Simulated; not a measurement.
# Rb4Br4, r2SCAN: a self-consistent calculation at fixed positions

Program: an electronic-structure code (development build), plane waves with its own PAW datasets. The cell is strained, with displaced atoms. It was generated, and needn't be a real material.

## Input

Lengths are in Å, energies in eV and positions fractional. Keys for the starting density, mixing and convergence are left out.

```yaml
crystal:
  lattice:
    - [-6.914952, 0.044112, -0.059307]
    - [0.059307, 0.010259, 6.915164]
    - [3.443018, 6.913369, 3.497495]
  atoms:
    - { symbol: Rb, position: [0.005327, 0.983862, 0.010538] }
    - { symbol: Rb, position: [0.466484, 0.520697, 0.983051] }
    - { symbol: Rb, position: [0.764824, 0.735624, 0.501049] }
    - { symbol: Rb, position: [0.236555, 0.257027, 0.492233] }
    - { symbol: Br, position: [0.744097, 0.265343, 0.476047] }
    - { symbol: Br, position: [0.244017, 0.754728, 0.500005] }
    - { symbol: Br, position: [0.993807, 0.519074, 0.993185] }
    - { symbol: Br, position: [0.506476, 0.989366, 0.009308] }
kpoints:
  mp_grid: { grid: [3, 3, 3], shift: [0.5, 0.5, 0.0] }
magnetization:
  spin_polarized: false
scf:
  occupations: { method: fermi_dirac }
  lower_state_search: "off"
hamiltonian:
  pseudopotentials: { kind: paw }
  xc: r2scan
basis:
  ecutwfc: 500
```

## Result

- Free energy: -24299.2098 eV per cell, -3037.4012 eV per atom (its zero depends on the PAW datasets)
- Energy extrapolated to zero smearing: -24299.2098 eV per cell
- Valence electrons: 64
- k-points at the start of the run: 14
- Spin: not polarised

Electrons near each atom are the smooth valence density's integral over a sphere (radii in Å: Rb 1.40, Br 1.40). The spheres may overlap, only waves up to 11 Å⁻¹ are summed, and the values aren't ionic charges.

| Atom | Electrons |
|---|---|
| Rb 1 | 7.46 |
| Rb 2 | 7.47 |
| Rb 3 | 7.46 |
| Rb 4 | 7.46 |
| Br 5 | 6.11 |
| Br 6 | 6.13 |
| Br 7 | 6.12 |
| Br 8 | 6.12 |

Long-wave Fourier components of the smooth valence density, as its integral over the cell times exp(-iG·r), in electrons:

| h k l | d, Å | Re | Im |
|---|---|---|---|
| 0 0 1 | 6.930 | 0.01 | -1.05 |
| 1 0 0 | 6.219 | 1.41 | -1.24 |
| 0 1 1 | 6.195 | 0.07 | 0.95 |
| 0 1 0 | 6.179 | -1.30 | 2.76 |
| 1 0 -1 | 6.155 | -1.74 | -0.60 |
| 1 -1 -1 | 4.931 | -0.04 | 1.58 |
| 1 1 0 | 4.848 | -0.02 | 0.72 |
| 1 -1 0 | 4.031 | 4.31 | -0.30 |
| 1 -1 -2 | 4.005 | 4.67 | 0.00 |
| 1 1 1 | 3.993 | 4.63 | 1.37 |
| 1 1 -1 | 3.951 | 4.85 | 1.61 |
| 1 0 1 | 3.864 | -0.39 | -1.43 |
| 0 1 2 | 3.847 | 0.86 | -0.60 |
| 0 1 -1 | 3.836 | 2.03 | 3.25 |

This state isn't known to be the ground state.
